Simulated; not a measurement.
# Nb2H8Tm2, r2SCAN: a self-consistent calculation at fixed positions

Program: an electronic-structure code (development build), plane waves with its own PAW datasets. The cell is a stack of two films. It was generated, and needn't be a real material.

## Input

Lengths are in Å, energies in eV and positions fractional. Keys for the starting density, mixing and convergence are left out.

```yaml
crystal:
  lattice:
    - [3.310231, -0.075302, -0.106493]
    - [-0.075302, 3.50768, -0.024169]
    - [-0.310913, -0.070562, 9.734178]
  atoms:
    - { symbol: Nb, position: [0.290006, 0.229799, 0.07919] }
    - { symbol: Nb, position: [0.724622, 0.740747, 0.264998] }
    - { symbol: H, position: [0.210803, 0.759986, 0.141492] }
    - { symbol: H, position: [0.74711, 0.189019, 0.361553] }
    - { symbol: H, position: [0.710836, 0.197114, 0.151078] }
    - { symbol: H, position: [0.25654, 0.721338, 0.37536] }
    - { symbol: Tm, position: [0.328589, 0.949847, 0.496108] }
    - { symbol: Tm, position: [0.888378, 0.469185, 0.776057] }
    - { symbol: H, position: [0.908749, 0.949215, 0.655606] }
    - { symbol: H, position: [0.36929, 0.507343, 0.920862] }
    - { symbol: H, position: [0.407827, 0.516295, 0.625546] }
    - { symbol: H, position: [0.837264, 0.983914, 0.931176] }
kpoints:
  mp_grid: { grid: [5, 5, 2], shift: [0.5, 0.5, 0.0] }
magnetization:
  spin_polarized: false
scf:
  occupations: { method: gaussian, width: 0.0972 }
  lower_state_search: standard
hamiltonian:
  pseudopotentials: { kind: paw }
  xc: r2scan
basis:
  ecutwfc: 500
```

## Result

- Free energy: -35098.1069 eV per cell, -2924.8422 eV per atom (its zero depends on the PAW datasets)
- Energy extrapolated to zero smearing: -35098.0375 eV per cell
- Valence electrons: 80
- k-points at the start of the run: 26
- Spin: not polarised

Electrons near each atom are the smooth valence density's integral over a sphere (radii in Å: Nb 1.40, H 0.66, Tm 1.40). The spheres may overlap, only waves up to 11 Å⁻¹ are summed, and the values aren't ionic charges.

| Atom | Electrons |
|---|---|
| Nb 1 | 11.68 |
| Nb 2 | 11.58 |
| H 3 | 0.78 |
| H 4 | 0.73 |
| H 5 | 0.88 |
| H 6 | 0.99 |
| Tm 7 | 21.49 |
| Tm 8 | 20.98 |
| H 9 | 0.73 |
| H 10 | 0.73 |
| H 11 | 0.73 |
| H 12 | 0.64 |

Long-wave Fourier components of the smooth valence density, as its integral over the cell times exp(-iG·r), in electrons:

| h k l | d, Å | Re | Im |
|---|---|---|---|
| 0 0 1 | 9.718 | -8.52 | 2.68 |
| 0 0 2 | 4.859 | -3.19 | 0.54 |
| 0 1 0 | 3.505 | 0.45 | 2.68 |
| 0 1 -1 | 3.314 | -24.4 | 3.76 |
| 1 0 0 | 3.303 | 1.50 | -3.71 |
| 0 1 1 | 3.280 | -10.5 | -29.9 |
| 0 0 3 | 3.239 | -20.1 | -15.3 |
| 1 0 -1 | 3.190 | 15.3 | -5.18 |
| 1 0 1 | 3.067 | 1.31 | 23.8 |
| 0 1 -2 | 2.865 | 35.0 | 2.91 |
| 0 1 2 | 2.821 | 23.5 | -6.81 |
| 1 0 -2 | 2.817 | -9.51 | -36.7 |
| 1 0 2 | 2.653 | -25.7 | -26.4 |
| 1 -1 0 | 2.459 | -12.4 | -16.0 |

This state isn't known to be the ground state.
